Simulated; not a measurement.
# Ca4Ni2Ge6, a composed functional: a self-consistent calculation at fixed positions

Program: an electronic-structure code (development build), plane waves with its own PAW datasets. The cell is a known structure type with other elements put in, at an estimated volume. It was generated, and needn't be a real material.

## Input

Lengths are in Å, energies in eV and positions fractional. Keys for the starting density, mixing and convergence are left out.

```yaml
crystal:
  lattice:
    - [4.236113, 7.337159, 0.0]
    - [-4.236113, 7.337159, 0.0]
    - [0.0, 0.0, 4.182389]
  atoms:
    - { symbol: Ca, position: [0.0, 0.0, 0.5] }
    - { symbol: Ca, position: [0.5, 0.0, 0.0] }
    - { symbol: Ca, position: [0.0, 0.5, 0.0] }
    - { symbol: Ca, position: [0.5, 0.5, 0.0] }
    - { symbol: Ni, position: [0.3333, 0.3334, 0.0] }
    - { symbol: Ni, position: [0.6666, 0.6667, 0.0] }
    - { symbol: Ge, position: [0.1662, 0.1662, 0.0] }
    - { symbol: Ge, position: [0.8338, 0.3324, 0.0] }
    - { symbol: Ge, position: [0.6676, 0.1662, 0.0] }
    - { symbol: Ge, position: [0.8338, 0.8338, 0.0] }
    - { symbol: Ge, position: [0.1662, 0.6676, 0.0] }
    - { symbol: Ge, position: [0.3324, 0.8338, 0.0] }
kpoints:
  mp_grid: { grid: [3, 3, 4], shift: [0.0, 0.0, 0.5] }
magnetization:
  spin_polarized: false
scf:
  occupations: { method: fermi_dirac }
  lower_state_search: "off"
hamiltonian:
  pseudopotentials: { kind: paw }
  xc: { exchange: r2scan, correlation: pbe }
basis:
  ecutwfc: 500
```

## Result

- Free energy: -44783.0383 eV per cell, -3731.9199 eV per atom (its zero depends on the PAW datasets)
- Energy extrapolated to zero smearing: -44782.9965 eV per cell
- Valence electrons: 160
- k-points at the start of the run: 8
- Spin: not polarised

Electrons near each atom are the smooth valence density's integral over a sphere (radii in Å: Ca 1.40, Ni 1.38, Ge 1.40). The spheres may overlap, only waves up to 11 Å⁻¹ are summed, and the values aren't ionic charges.

| Atom | Electrons |
|---|---|
| Ca 1 | 8.38 |
| Ca 2 | 9.20 |
| Ca 3 | 9.20 |
| Ca 4 | 9.21 |
| Ni 5 | 17.91 |
| Ni 6 | 17.91 |
| Ge 7 | 13.38 |
| Ge 8 | 13.38 |
| Ge 9 | 13.38 |
| Ge 10 | 13.38 |
| Ge 11 | 13.38 |
| Ge 12 | 13.38 |

Long-wave Fourier components of the smooth valence density, as its integral over the cell times exp(-iG·r), in electrons:

| h k l | d, Å | Re | Im |
|---|---|---|---|
| 0 1 0 | 7.337 | -3.98 | 0.01 |
| 1 0 0 | 7.337 | -3.98 | -0.01 |
| 1 1 0 | 7.337 | -3.97 | 0.00 |
| 1 -1 0 | 4.236 | 8.29 | 0.02 |
| 1 2 0 | 4.236 | 8.29 | -0.01 |
| 2 1 0 | 4.236 | 8.29 | 0.01 |
| 0 0 1 | 4.182 | 114 | 0.00 |
| 0 2 0 | 3.669 | -21.5 | 0.01 |
| 2 0 0 | 3.669 | -21.5 | -0.01 |
| 2 2 0 | 3.669 | -21.5 | 0.00 |
| 0 1 1 | 3.634 | -17.0 | 0.00 |
| 0 1 -1 | 3.634 | -17.0 | 0.00 |
| 1 0 1 | 3.634 | -17.0 | 0.00 |
| 1 0 -1 | 3.634 | -17.0 | 0.00 |

This state isn't known to be the ground state.
